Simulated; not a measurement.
# Ag2Be4, PBE: a self-consistent calculation at fixed positions

Program: an electronic-structure code (development build), plane waves with its own PAW datasets. The cell is strained, with displaced atoms. It was generated, and needn't be a real material.

## Input

Lengths are in Å, energies in eV and positions fractional. Keys for the starting density, mixing and convergence are left out.

```yaml
crystal:
  lattice:
    - [0.02761, 3.194595, 3.197639]
    - [3.140638, 0.027008, 3.198242]
    - [3.149199, 3.203759, 0.018446]
  atoms:
    - { symbol: Ag, position: [0.005026, 0.014843, 0.047377] }
    - { symbol: Ag, position: [0.24617, 0.238072, 0.280859] }
    - { symbol: Be, position: [0.641869, 0.65021, 0.579291] }
    - { symbol: Be, position: [0.152695, 0.646043, 0.595164] }
    - { symbol: Be, position: [0.624726, 0.607412, 0.124481] }
    - { symbol: Be, position: [0.612534, 0.102925, 0.650393] }
kpoints:
  mp_grid: { grid: [5, 5, 5], shift: [0.0, 0.5, 0.5] }
magnetization:
  spin_polarized: false
scf:
  occupations: { method: fermi_dirac }
  lower_state_search: "off"
hamiltonian:
  pseudopotentials: { kind: paw }
  xc: pbe
basis:
  ecutwfc: 420
```

## Result

- Free energy: -15551.4934 eV per cell, -2591.9156 eV per atom (its zero depends on the PAW datasets)
- Energy extrapolated to zero smearing: -15551.4736 eV per cell
- Valence electrons: 46
- k-points at the start of the run: 63
- Spin: not polarised

Electrons near each atom are the smooth valence density's integral over a sphere (radii in Å: Ag 1.40, Be 1.31). The spheres may overlap, only waves up to 11 Å⁻¹ are summed, and the values aren't ionic charges.

| Atom | Electrons |
|---|---|
| Ag 1 | 18.43 |
| Ag 2 | 18.40 |
| Be 3 | 2.20 |
| Be 4 | 2.24 |
| Be 5 | 2.23 |
| Be 6 | 2.21 |

Long-wave Fourier components of the smooth valence density, as its integral over the cell times exp(-iG·r), in electrons:

| h k l | d, Å | Re | Im |
|---|---|---|---|
| 1 1 1 | 3.687 | 13.1 | 7.02 |
| 0 0 1 | 3.658 | 9.39 | -17.1 |
| 0 1 0 | 3.645 | 14.2 | -14.0 |
| 1 0 0 | 3.643 | 13.1 | -13.5 |
| 1 1 0 | 3.189 | -0.08 | -2.96 |
| 1 0 1 | 3.186 | -0.45 | -2.01 |
| 0 1 1 | 3.131 | -0.83 | -3.41 |
| 2 1 1 | 2.260 | 18.4 | -4.80 |
| 0 1 -1 | 2.247 | 18.7 | 4.27 |
| 1 1 2 | 2.246 | 16.5 | -9.14 |
| 1 2 1 | 2.241 | 18.0 | -4.96 |
| 1 0 -1 | 2.227 | 18.5 | 4.61 |
| 1 -1 0 | 2.220 | 19.0 | 0.15 |
| 2 1 2 | 1.928 | 3.66 | -13.0 |

This state isn't known to be the ground state.
